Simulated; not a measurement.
# Zr2Ir4, PBE: a self-consistent calculation at fixed positions

Program: an electronic-structure code (development build), plane waves with its own PAW datasets. The cell is strained, with displaced atoms. It was generated, and needn't be a real material.

## Input

Lengths are in Å, energies in eV and positions fractional. Keys for the starting density, mixing and convergence are left out.

```yaml
crystal:
  lattice:
    - [0.002551, 3.581116, 3.582817]
    - [3.584855, 0.004219, 3.58115]
    - [3.593496, 3.588089, -0.004422]
  atoms:
    - { symbol: Zr, position: [0.020559, 0.999295, 0.997743] }
    - { symbol: Zr, position: [0.241216, 0.261976, 0.247123] }
    - { symbol: Ir, position: [0.620772, 0.639078, 0.635972] }
    - { symbol: Ir, position: [0.109682, 0.645144, 0.617909] }
    - { symbol: Ir, position: [0.628972, 0.644017, 0.097492] }
    - { symbol: Ir, position: [0.643761, 0.091184, 0.663502] }
kpoints:
  mp_grid: { grid: [4, 4, 4], shift: [0.0, 0.0, 0.0] }
magnetization:
  spin_polarized: false
scf:
  occupations: { method: fermi_dirac }
  lower_state_search: "off"
hamiltonian:
  pseudopotentials: { kind: paw }
  xc: pbe
basis:
  ecutwfc: 420
```

## Result

- Free energy: -56110.2372 eV per cell, -9351.7062 eV per atom (its zero depends on the PAW datasets)
- Energy extrapolated to zero smearing: -56110.1545 eV per cell
- Valence electrons: 92
- k-points at the start of the run: 36
- Spin: not polarised

Electrons near each atom are the smooth valence density's integral over a sphere (radii in Å: Zr 1.40, Ir 1.40). The spheres may overlap, only waves up to 11 Å⁻¹ are summed, and the values aren't ionic charges.

| Atom | Electrons |
|---|---|
| Zr 1 | 10.24 |
| Zr 2 | 10.19 |
| Ir 3 | 16.64 |
| Ir 4 | 16.69 |
| Ir 5 | 16.80 |
| Ir 6 | 16.84 |

Long-wave Fourier components of the smooth valence density, as its integral over the cell times exp(-iG·r), in electrons:

| h k l | d, Å | Re | Im |
|---|---|---|---|
| 0 0 1 | 4.147 | -5.69 | 13.8 |
| 1 1 1 | 4.140 | -9.65 | -11.0 |
| 1 0 0 | 4.136 | -7.58 | 10.7 |
| 0 1 0 | 4.134 | -5.65 | 14.9 |
| 0 1 1 | 3.588 | -3.05 | 0.69 |
| 1 1 0 | 3.584 | -3.19 | -0.67 |
| 1 0 1 | 3.583 | -7.95 | -0.84 |
| 1 1 2 | 2.539 | 9.05 | -3.04 |
| 1 0 -1 | 2.538 | 9.39 | 2.51 |
| 0 1 -1 | 2.535 | 10.4 | -3.31 |
| 1 2 1 | 2.534 | 9.42 | -1.27 |
| 2 1 1 | 2.533 | 9.00 | -3.06 |
| 1 -1 0 | 2.531 | 9.80 | 2.56 |
| 0 1 2 | 2.166 | 11.9 | 14.0 |

This state isn't known to be the ground state.
